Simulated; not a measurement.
# In2ZnSe4, PBE: a self-consistent calculation at fixed positions

Program: an electronic-structure code (development build), plane waves with its own PAW datasets. The cell is a known structure type with other elements put in, then strained and with its atoms displaced. It was generated, and needn't be a real material.

## Input

Lengths are in Å, energies in eV and positions fractional. Keys for the starting density, mixing and convergence are left out.

```yaml
crystal:
  lattice:
    - [0.001295, 5.860302, 0.004198]
    - [5.816263, 0.001295, 0.00245]
    - [2.906329, 2.926602, -5.784167]
  atoms:
    - { symbol: In, position: [0.543299, 0.54239, 0.977048] }
    - { symbol: In, position: [0.742784, 0.274834, 0.4883] }
    - { symbol: Zn, position: [0.018946, 0.027071, 0.981854] }
    - { symbol: Se, position: [0.370912, 0.313106, 0.77444] }
    - { symbol: Se, position: [0.614026, 0.080348, 0.243426] }
    - { symbol: Se, position: [0.888933, 0.930019, 0.710106] }
    - { symbol: Se, position: [0.196621, 0.603974, 0.207838] }
kpoints:
  mp_grid: { grid: [4, 4, 3], shift: [0.0, 0.0, 0.5] }
magnetization:
  spin_polarized: false
scf:
  occupations: { method: fermi_dirac }
  lower_state_search: "off"
hamiltonian:
  pseudopotentials: { kind: paw }
  xc: pbe
basis:
  ecutwfc: 420
```

## Result

- Free energy: -36392.2047 eV per cell, -5198.8864 eV per atom (its zero depends on the PAW datasets)
- Energy extrapolated to zero smearing: -36392.2045 eV per cell
- Valence electrons: 102
- k-points at the start of the run: 26
- Spin: not polarised

Electrons near each atom are the smooth valence density's integral over a sphere (radii in Å: In 1.40, Zn 1.40, Se 1.40). The spheres may overlap, only waves up to 11 Å⁻¹ are summed, and the values aren't ionic charges.

| Atom | Electrons |
|---|---|
| In 1 | 11.76 |
| In 2 | 11.61 |
| Zn 3 | 11.40 |
| Se 4 | 15.31 |
| Se 5 | 14.96 |
| Se 6 | 15.19 |
| Se 7 | 15.29 |

Long-wave Fourier components of the smooth valence density, as the integral over the cell of the density times exp(-iG·r), in electrons:

| h k l | d, Å | Re | Im |
|---|---|---|---|
| 0 0 1 | 5.787 | 13.4 | 1.87 |
| 1 0 0 | 5.231 | -5.07 | 6.68 |
| 1 0 1 | 5.225 | -4.35 | -8.95 |
| 0 1 0 | 5.199 | 6.91 | -14.5 |
| 0 1 1 | 5.195 | 2.89 | 14.9 |
| 1 1 1 | 4.129 | 8.30 | -1.78 |
| 1 -1 0 | 4.127 | 10.8 | 7.14 |
| 1 1 0 | 3.364 | 23.7 | 36.0 |
| 1 -1 -1 | 3.361 | 11.1 | -42.9 |
| 1 -1 1 | 3.360 | 30.5 | 47.8 |
| 1 1 2 | 3.359 | 34.5 | -47.6 |
| 1 0 -1 | 3.225 | 0.09 | -17.8 |
| 1 0 2 | 3.220 | 5.45 | 4.10 |
| 0 1 -1 | 3.216 | -9.13 | 2.70 |

This state isn't known to be the ground state.
